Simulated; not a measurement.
# IYbBi2Br4, PBE with spin-orbit coupling: a self-consistent calculation at fixed positions

Program: an electronic-structure code (development build), plane waves with its own PAW datasets. The cell is a known structure type with other elements put in, then strained and with its atoms displaced. It was generated, and needn't be a real material.

## Input

Lengths are in Å, energies in eV and positions fractional. Keys for the starting density, mixing and convergence are left out.

```yaml
crystal:
  lattice:
    - [4.573729, 0.001024, -0.148746]
    - [0.001024, 4.413569, -0.063258]
    - [-0.36651, -0.155867, 11.350825]
  atoms:
    - { symbol: I, position: [0.999379, 0.945457, 0.511431] }
    - { symbol: Yb, position: [0.997881, 0.945808, 0.001218] }
    - { symbol: Bi, position: [0.507426, 0.492237, 0.755622] }
    - { symbol: Bi, position: [0.503673, 0.503393, 0.241199] }
    - { symbol: Br, position: [0.4729, 0.003377, 0.85718] }
    - { symbol: Br, position: [0.001379, 0.508244, 0.864491] }
    - { symbol: Br, position: [0.537345, 0.004059, 0.146736] }
    - { symbol: Br, position: [0.008495, 0.457685, 0.13938] }
kpoints:
  mp_grid: { grid: [4, 4, 2], shift: [0.5, 0.5, 0.5] }
magnetization:
  noncollinear: true
  spin_orbit: true
scf:
  occupations: { method: fermi_dirac }
hamiltonian:
  pseudopotentials: { kind: paw_fr }
  xc: pbe
basis:
  ecutwfc: 420
```

## Result

- Free energy: -57333.9983 eV per cell, -7166.7498 eV per atom (its zero depends on the PAW datasets)
- Energy extrapolated to zero smearing: -57333.9168 eV per cell
- Valence electrons: 99
- k-points at the start of the run: 16
- Spin: spinor wavefunctions, with every site's spin moment under 0.01 μB

Electrons near each atom are the smooth valence density's integral over a sphere (radii in Å: I 1.40, Yb 1.40, Bi 1.40, Br 1.40). The spheres may overlap, only waves up to 11 Å⁻¹ are summed, and the values aren't ionic charges.

| Atom | Electrons |
|---|---|
| I 1 | 15.03 |
| Yb 2 | 22.41 |
| Bi 3 | 13.12 |
| Bi 4 | 13.20 |
| Br 5 | 6.48 |
| Br 6 | 6.51 |
| Br 7 | 6.53 |
| Br 8 | 6.49 |

Long-wave Fourier components of the smooth valence density, as its integral over the cell times exp(-iG·r), in electrons:

| h k l | d, Å | Re | Im |
|---|---|---|---|
| 0 0 1 | 11.329 | 24.5 | 0.82 |
| 0 0 2 | 5.665 | 7.24 | -2.79 |
| 1 0 0 | 4.566 | 11.5 | 1.09 |
| 0 1 0 | 4.412 | 9.40 | 9.54 |
| 1 0 -1 | 4.334 | 4.97 | -0.54 |
| 0 1 -1 | 4.151 | 5.56 | 0.84 |
| 1 0 1 | 4.143 | 6.99 | 0.97 |
| 0 1 1 | 4.073 | 4.36 | 2.10 |
| 0 0 3 | 3.776 | -9.97 | 2.59 |
| 1 0 -2 | 3.673 | 48.2 | 1.23 |
| 0 1 -2 | 3.529 | 45.8 | 11.8 |
| 1 0 2 | 3.448 | 48.8 | -1.99 |
| 0 1 2 | 3.435 | 44.0 | 8.57 |
| 1 -1 0 | 3.175 | 30.6 | -8.93 |

This state isn't known to be the ground state.
